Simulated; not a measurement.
# CaAu2Ge2Sn, a composed functional: a self-consistent calculation at fixed positions

Program: an electronic-structure code (development build), plane waves with its own PAW datasets. The cell is a crystal's, with a point defect. It was generated, and needn't be a real material.

## Input

Lengths are in Å, energies in eV and positions fractional. Keys for the starting density, mixing and convergence are left out.

```yaml
crystal:
  lattice:
    - [-0.016864, 4.977539, 0.042995]
    - [4.983735, -0.016864, -0.006337]
    - [2.490753, 2.430695, -5.634226]
  atoms:
    - { symbol: Ca, position: [0.979107, 0.011828, 0.986173] }
    - { symbol: Au, position: [0.814441, 0.267318, 0.478192] }
    - { symbol: Au, position: [0.260026, 0.782896, 0.49462] }
    - { symbol: Ge, position: [0.379614, 0.349811, 0.238851] }
    - { symbol: Ge, position: [0.600354, 0.631146, 0.770739] }
    - { symbol: Sn, position: [0.832151, 0.451638, 0.031042] }
kpoints:
  mp_grid: { grid: [4, 4, 3], shift: [0.0, 0.5, 0.5] }
magnetization:
  spin_polarized: false
scf:
  occupations: { method: cold, width: 0.0191 }
  lower_state_search: "off"
hamiltonian:
  pseudopotentials: { kind: paw }
  xc: { exchange: r2scan, correlation: pbe }
basis:
  ecutwfc: 500
```

## Result

- Free energy: -42781.9952 eV per cell, -7130.3325 eV per atom (its zero depends on the PAW datasets)
- Energy extrapolated to zero smearing: -42781.9950 eV per cell
- Valence electrons: 90
- k-points at the start of the run: 24
- Spin: not polarised

Electrons near each atom are the smooth valence density's integral over a sphere (radii in Å: Ca 1.40, Au 1.40, Ge 1.40, Sn 1.40). The spheres may overlap, only waves up to 11 Å⁻¹ are summed, and the values aren't ionic charges.

| Atom | Electrons |
|---|---|
| Ca 1 | 8.65 |
| Au 2 | 17.79 |
| Au 3 | 17.76 |
| Ge 4 | 13.34 |
| Ge 5 | 12.97 |
| Sn 6 | 13.09 |

Long-wave Fourier components of the smooth valence density, as its integral over the cell times exp(-iG·r), in electrons:

| h k l | d, Å | Re | Im |
|---|---|---|---|
| 0 0 1 | 5.652 | -10.8 | -4.44 |
| 1 0 0 | 4.585 | -0.21 | 8.08 |
| 0 1 1 | 4.564 | -25.9 | -1.47 |
| 0 1 0 | 4.556 | -16.3 | -4.88 |
| 1 0 1 | 4.526 | -5.99 | 9.74 |
| 1 -1 0 | 3.534 | -6.01 | -2.95 |
| 1 1 1 | 3.510 | -1.98 | 2.38 |
| 1 0 -1 | 3.030 | 14.2 | 10.8 |
| 1 -1 -1 | 3.015 | 28.7 | -9.43 |
| 0 1 2 | 3.009 | 9.86 | 1.29 |
| 0 1 -1 | 3.002 | 11.8 | -3.68 |
| 1 1 0 | 2.996 | 25.3 | -16.6 |
| 1 0 2 | 2.979 | 25.5 | 6.70 |
| 1 -1 1 | 2.977 | 19.7 | -2.36 |

This state isn't known to be the ground state.
